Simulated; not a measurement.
# Be2KF8Pb, a composed functional: a self-consistent calculation at fixed positions

Program: an electronic-structure code (development build), plane waves with its own PAW datasets. The cell is a crystal's, with a point defect. It was generated, and needn't be a real material.

## Input

Lengths are in Å, energies in eV and positions fractional. Keys for the starting density, mixing and convergence are left out.

```yaml
crystal:
  lattice:
    - [5.487944, 0.105231, 0.020384]
    - [-2.65284, 4.441, 0.045525]
    - [-2.68806, 1.525846, 6.459039]
  atoms:
    - { symbol: Be, position: [0.395353, 0.603486, 0.218064] }
    - { symbol: Be, position: [0.603209, 0.405905, 0.781351] }
    - { symbol: K, position: [0.212376, 0.788231, 0.618851] }
    - { symbol: F, position: [0.333763, 0.674282, 0.987957] }
    - { symbol: F, position: [0.670718, 0.339659, 0.012152] }
    - { symbol: Pb, position: [0.012524, 0.006611, 0.99981] }
    - { symbol: F, position: [0.274502, 0.723474, 0.294647] }
    - { symbol: F, position: [0.279756, 0.272601, 0.292393] }
    - { symbol: F, position: [0.745878, 0.718094, 0.300229] }
    - { symbol: F, position: [0.710206, 0.275539, 0.705292] }
    - { symbol: F, position: [0.259548, 0.271198, 0.705264] }
    - { symbol: F, position: [0.731999, 0.749055, 0.715304] }
kpoints:
  mp_grid: { grid: [4, 4, 3], shift: [0.5, 0.5, 0.5] }
magnetization:
  spin_polarized: false
scf:
  occupations: { method: fermi_dirac }
  lower_state_search: "off"
hamiltonian:
  pseudopotentials: { kind: paw }
  xc:
    exchange: { pbe: { weight: 1.0, kappa: 0.768, mu: 0.1481 } }
    correlation: { pbe: { weight: 1.0, beta: 0.0708 } }
basis:
  ecutwfc: 420
```

## Result

- Free energy: -19897.1114 eV per cell, -1658.0926 eV per atom (its zero depends on the PAW datasets)
- Energy extrapolated to zero smearing: -19897.0316 eV per cell
- Valence electrons: 83
- k-points at the start of the run: 24
- Spin: not polarised

Electrons near each atom are the smooth valence density's integral over a sphere (radii in Å: Be 1.31, K 1.40, F 0.96, Pb 1.40). The spheres may overlap, only waves up to 11 Å⁻¹ are summed, and the values aren't ionic charges.

| Atom | Electrons |
|---|---|
| Be 1 | 7.11 |
| Be 2 | 7.12 |
| K 3 | 7.91 |
| F 4 | 6.77 |
| F 5 | 6.73 |
| Pb 6 | 11.59 |
| F 7 | 6.75 |
| F 8 | 6.74 |
| F 9 | 6.65 |
| F 10 | 6.77 |
| F 11 | 6.70 |
| F 12 | 6.74 |

Long-wave Fourier components of the smooth valence density, as its integral over the cell times exp(-iG·r), in electrons:

| h k l | d, Å | Re | Im |
|---|---|---|---|
| 0 0 1 | 6.449 | 9.02 | 5.29 |
| 1 0 0 | 4.647 | -1.24 | -7.29 |
| 1 -1 -1 | 4.483 | -0.56 | 5.52 |
| 0 1 0 | 4.350 | -1.54 | 6.20 |
| 1 0 -1 | 4.242 | 11.1 | 3.35 |
| 1 -1 0 | 4.144 | 10.9 | -4.22 |
| 0 1 1 | 4.112 | 10.6 | -2.25 |
| 1 0 1 | 3.427 | -4.77 | 4.10 |
| 1 -1 -2 | 3.345 | -4.42 | -5.73 |
| 0 1 -1 | 3.251 | -4.46 | -5.87 |
| 0 0 2 | 3.224 | -10.6 | -4.53 |
| 1 0 -2 | 2.976 | 5.62 | 0.19 |
| 0 1 2 | 2.968 | 3.45 | -1.47 |
| 1 -1 1 | 2.951 | 5.54 | -1.16 |

This state isn't known to be the ground state.
